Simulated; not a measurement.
# Y2Ru4Ge4, r2SCAN: a self-consistent calculation at fixed positions

Program: an electronic-structure code (development build), plane waves with its own PAW datasets. The cell is a slab in vacuum. It was generated, and needn't be a real material.

## Input

Lengths are in Å, energies in eV and positions fractional. Keys for the starting density, mixing and convergence are left out.

```yaml
crystal:
  lattice:
    - [4.212736, 0.0, 0.0]
    - [0.035327, 4.201911, 0.0]
    - [0.0, 0.0, 25.58189848]
  atoms:
    - { symbol: "Y", position: [0.935311, 0.078067, 0.33226619] }
    - { symbol: "Y", position: [0.424081, 0.555426, 0.51761463] }
    - { symbol: Ru, position: [0.965225, 0.55219, 0.41906914] }
    - { symbol: Ru, position: [0.424393, 0.059259, 0.61546272] }
    - { symbol: Ru, position: [0.40782, 0.070548, 0.42204968] }
    - { symbol: Ru, position: [0.926369, 0.516764, 0.60747821] }
    - { symbol: Ge, position: [0.496277, 0.540003, 0.37573805] }
    - { symbol: Ge, position: [0.952344, 0.096093, 0.57013733] }
    - { symbol: Ge, position: [0.941121, 0.046667, 0.46611943] }
    - { symbol: Ge, position: [0.425983, 0.597183, 0.66773381] }
kpoints:
  mp_grid: { grid: [4, 4, 1], shift: [0.5, 0.0, 0.0] }
magnetization:
  spin_polarized: false
scf:
  occupations: { method: fermi_dirac }
  lower_state_search: "off"
hamiltonian:
  pseudopotentials: { kind: paw }
  xc: r2scan
efield:
  axis: 3
  dipole_correction: true
  amplitude: -0.062
basis:
  ecutwfc: 500
```

## Result

- Free energy: -48495.0316 eV per cell, -4849.5032 eV per atom (its zero depends on the PAW datasets)
- Energy extrapolated to zero smearing: -48494.9351 eV per cell
- Valence electrons: 142
- k-points at the start of the run: 8
- Spin: not polarised

Electrons near each atom are the smooth valence density's integral over a sphere (radii in Å: Y 1.40, Ru 1.40, Ge 1.40). The spheres may overlap, only waves up to 11 Å⁻¹ are summed, and the values aren't ionic charges.

| Atom | Electrons |
|---|---|
| Y 1 | 8.77 |
| Y 2 | 8.77 |
| Ru 3 | 15.55 |
| Ru 4 | 15.32 |
| Ru 5 | 15.52 |
| Ru 6 | 15.57 |
| Ge 7 | 13.60 |
| Ge 8 | 14.14 |
| Ge 9 | 13.63 |
| Ge 10 | 12.99 |

Long-wave Fourier components of the smooth valence density, as its integral over the cell times exp(-iG·r), in electrons:

| h k l | d, Å | Re | Im |
|---|---|---|---|
| 0 0 1 | 25.582 | -111 | 2.36 |
| 0 0 2 | 12.791 | 41.2 | -0.74 |
| 0 0 3 | 8.527 | 22.0 | -5.67 |
| 0 0 4 | 6.396 | -47.6 | 13.2 |
| 0 0 5 | 5.116 | 38.8 | -16.7 |
| 0 0 6 | 4.264 | -19.2 | 14.1 |
| 1 0 0 | 4.213 | 1.82 | -2.57 |
| 0 1 0 | 4.202 | -1.97 | -5.82 |
| 1 0 1 | 4.157 | -1.00 | -4.82 |
| 1 0 -1 | 4.157 | -10.6 | 6.89 |
| 0 1 1 | 4.146 | -4.78 | 2.44 |
| 0 1 -1 | 4.146 | 1.28 | 10.7 |
| 1 0 2 | 4.001 | 10.7 | 3.93 |
| 1 0 -2 | 4.001 | 17.0 | 0.21 |

This state isn't known to be the ground state.
